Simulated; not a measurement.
# AgLa, a composed functional: a self-consistent calculation at fixed positions

Program: an electronic-structure code (development build), plane waves with its own PAW datasets. The cell is a known structure type with other elements put in, at an estimated volume, with no exact symmetry. It was generated, and needn't be a real material.

## Input

Lengths are in Å, energies in eV and positions fractional. Keys for the starting density, mixing and convergence are left out.

```yaml
crystal:
  lattice:
    - [3.72795887, -0.03984397, -0.00043085]
    - [-0.03984397, 3.78827651, -0.01892361]
    - [-0.00043085, -0.01892361, 3.85497367]
  atoms:
    - { symbol: Ag, position: [0.994892, 0.006127, 0.992883] }
    - { symbol: La, position: [0.49799, 0.494112, 0.495946] }
kpoints:
  mp_grid: { grid: [5, 5, 5], shift: [0.0, 0.0, 0.0] }
magnetization:
  spin_polarized: false
scf:
  occupations: { method: fermi_dirac, width: 0.0299 }
  lower_state_search: "off"
hamiltonian:
  pseudopotentials: { kind: paw }
  xc: { exchange: { b88: 0.39, rpbe: 0.61 }, correlation: pbesol }
basis:
  ecutwfc: 420
```

## Result

- Free energy: -13888.3824 eV per cell, -6944.1912 eV per atom (its zero depends on the PAW datasets)
- Energy extrapolated to zero smearing: -13888.3775 eV per cell
- Valence electrons: 30
- k-points at the start of the run: 63
- Spin: not polarised

Electrons near each atom are the smooth valence density's integral over a sphere (radii in Å: Ag 1.40, La 1.40). The spheres may overlap, only waves up to 11 Å⁻¹ are summed, and the values aren't ionic charges.

| Atom | Electrons |
|---|---|
| Ag 1 | 18.11 |
| La 2 | 8.20 |

Long-wave Fourier components of the smooth valence density, as its integral over the cell times exp(-iG·r), in electrons:

| h k l | d, Å | Re | Im |
|---|---|---|---|
| 0 0 1 | 3.855 | 9.04 | 0.52 |
| 0 1 0 | 3.788 | 9.05 | -0.77 |
| 1 0 0 | 3.727 | 9.05 | 0.40 |
| 0 1 -1 | 2.715 | 14.9 | -0.93 |
| 0 1 1 | 2.688 | 14.8 | 0.27 |
| 1 -1 0 | 2.685 | 14.7 | 0.74 |
| 1 0 -1 | 2.680 | 14.7 | -0.19 |
| 1 0 1 | 2.679 | 14.7 | 1.01 |
| 1 1 0 | 2.629 | 14.4 | 0.08 |
| 1 -1 1 | 2.210 | 7.22 | 1.08 |
| 1 -1 -1 | 2.196 | 7.25 | 0.34 |
| 1 1 -1 | 2.179 | 7.20 | -0.52 |
| 1 1 1 | 2.165 | 7.18 | 0.20 |
| 0 0 2 | 1.927 | 9.05 | 0.77 |

This state isn't known to be the ground state.
